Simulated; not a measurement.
# FeSnMn2S4, r2SCAN +U: a self-consistent calculation at fixed positions

Program: an electronic-structure code (development build), plane waves with its own PAW datasets. The cell is a known structure type with other elements put in, at an estimated volume. It was generated, and needn't be a real material.

## Input

Lengths are in Å, energies in eV and positions fractional. Keys for the starting density, mixing and convergence are left out.

```yaml
crystal:
  lattice:
    - [0.0, 5.65973213, 0.0]
    - [5.65973213, 0.0, 0.0]
    - [2.82986657, 2.82986657, -5.40336788]
  atoms:
    - { symbol: Fe, position: [0.0, 0.0, 0.0], spin: 4.0 }
    - { symbol: Sn, position: [0.5, 0.5, 0.0] }
    - { symbol: Mn, position: [0.25, 0.75, 0.5], spin: 4.5 }
    - { symbol: Mn, position: [0.75, 0.25, 0.5], spin: 4.5 }
    - { symbol: S, position: [0.377, 0.377, 0.736] }
    - { symbol: S, position: [0.623, 0.113, 0.264] }
    - { symbol: S, position: [0.887, 0.887, 0.736] }
    - { symbol: S, position: [0.113, 0.623, 0.264] }
kpoints:
  mp_grid: { grid: [4, 4, 4], shift: [0.0, 0.0, 0.0] }
magnetization:
  spin_polarized: true
scf:
  occupations: { method: cold, width: 0.0199 }
hamiltonian:
  pseudopotentials: { kind: paw }
  xc: r2scan
  hubbard:
    projectors: all-electron-ortho-atomic
    sites:
      - { species: Fe, l: d, u_eff: 4.97 }
      - { species: Mn, l: d, u_eff: 2.1 }
basis:
  ecutwfc: 500
```

## Result

- Free energy: -21958.2951 eV per cell, -2744.7869 eV per atom (its zero depends on the PAW datasets)
- Energy extrapolated to zero smearing: -21958.2950 eV per cell
- Valence electrons: 84
- k-points at the start of the run: 13
- Spin: collinear
- Total spin moment of the cell: about 6.1 μB

Electrons near each atom are the smooth valence density's integral over a sphere (radii in Å: Fe 1.40, Sn 1.40, Mn 1.40, S 1.32). The spheres may overlap, only waves up to 11 Å⁻¹ are summed, and the values aren't ionic charges. The spin moments are the program's own, from other spheres that don't overlap.

| Atom | Electrons | Spin moment, μB |
|---|---|---|
| Fe 1 | 15.38 | -2.71 |
| Sn 2 | 12.30 | -0.11 |
| Mn 3 | 14.18 | 4.20 |
| Mn 4 | 14.18 | 4.20 |
| S 5 | 5.52 | -0.05 |
| S 6 | 5.52 | -0.05 |
| S 7 | 5.52 | -0.05 |
| S 8 | 5.52 | -0.05 |

Long-wave Fourier components of the smooth valence density, as its integral over the cell times exp(-iG·r), in electrons:

| h k l | d, Å | Re | Im |
|---|---|---|---|
| 0 0 1 | 5.403 | -2.13 | 0.00 |
| 0 1 0 | 5.014 | 3.33 | 0.00 |
| 0 1 1 | 5.014 | 3.33 | 0.00 |
| 1 0 0 | 5.014 | 3.33 | 0.00 |
| 1 0 1 | 5.014 | 3.33 | 0.00 |
| 1 -1 0 | 4.002 | -0.67 | 0.00 |
| 1 1 1 | 4.002 | -0.67 | 0.00 |
| 1 -1 1 | 3.216 | 41.9 | 11.9 |
| 1 -1 -1 | 3.216 | 41.9 | -11.9 |
| 1 1 0 | 3.216 | 41.9 | 11.9 |
| 1 1 2 | 3.216 | 41.9 | -11.9 |
| 0 1 2 | 3.039 | 3.16 | 0.00 |
| 0 1 -1 | 3.039 | 3.16 | 0.00 |
| 1 0 2 | 3.039 | 3.16 | 0.00 |

This state isn't known to be the ground state.
